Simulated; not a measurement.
# Sn2Cd2Zr, PBEsol with spin-orbit coupling: a self-consistent calculation at fixed positions

Program: an electronic-structure code (development build), plane waves with its own PAW datasets. The cell is a known structure type with other elements put in, then strained and with its atoms displaced. It was generated, and needn't be a real material.

## Input

Lengths are in Å, energies in eV and positions fractional. Keys for the starting density, mixing and convergence are left out.

```yaml
crystal:
  lattice:
    - [-0.01555, 4.589913, -0.014513]
    - [4.564289, -0.01555, 0.00896]
    - [2.263414, 2.304927, -5.566672]
  atoms:
    - { symbol: Sn, position: [0.375175, 0.385997, 0.236051] }
    - { symbol: Sn, position: [0.623517, 0.611277, 0.787636] }
    - { symbol: Cd, position: [0.742094, 0.253085, 0.493996] }
    - { symbol: Cd, position: [0.265807, 0.769282, 0.501078] }
    - { symbol: Zr, position: [0.011685, 0.016004, 0.996172] }
kpoints:
  mp_grid: { grid: [4, 4, 3], shift: [0.5, 0.0, 0.5] }
magnetization:
  noncollinear: true
  spin_orbit: true
scf:
  occupations: { method: fermi_dirac }
hamiltonian:
  pseudopotentials: { kind: paw_fr }
  xc: pbesol
basis:
  ecutwfc: 420
```

## Result

- Free energy: -32404.4225 eV per cell, -6480.8845 eV per atom (its zero depends on the PAW datasets)
- Energy extrapolated to zero smearing: -32404.3455 eV per cell
- Valence electrons: 80
- k-points at the start of the run: 24
- Spin: spinor wavefunctions, with every site's spin moment under 0.01 μB

Electrons near each atom are the smooth valence density's integral over a sphere (radii in Å: Sn 1.40, Cd 1.40, Zr 1.40). The spheres may overlap, only waves up to 11 Å⁻¹ are summed, and the values aren't ionic charges.

| Atom | Electrons |
|---|---|
| Sn 1 | 12.57 |
| Sn 2 | 12.52 |
| Cd 3 | 18.91 |
| Cd 4 | 18.91 |
| Zr 5 | 9.76 |

Long-wave Fourier components of the smooth valence density, as its integral over the cell times exp(-iG·r), in electrons:

| h k l | d, Å | Re | Im |
|---|---|---|---|
| 0 0 1 | 5.564 | -21.9 | -0.59 |
| 1 0 1 | 4.253 | -5.60 | 0.75 |
| 1 0 0 | 4.234 | -9.11 | -0.59 |
| 0 1 0 | 4.229 | -6.15 | -1.06 |
| 0 1 1 | 4.217 | -10.2 | 0.55 |
| 1 -1 0 | 3.247 | -4.51 | -1.19 |
| 1 1 1 | 3.225 | -4.30 | 0.19 |
| 1 0 2 | 2.894 | 9.47 | -1.18 |
| 0 1 -1 | 2.884 | 12.9 | 0.05 |
| 1 0 -1 | 2.876 | 15.9 | 0.12 |
| 0 1 2 | 2.873 | 16.0 | -1.51 |
| 1 -1 1 | 2.813 | 34.5 | 1.56 |
| 1 -1 -1 | 2.796 | 32.2 | 0.88 |
| 1 1 2 | 2.792 | 34.0 | -2.78 |

This state isn't known to be the ground state.
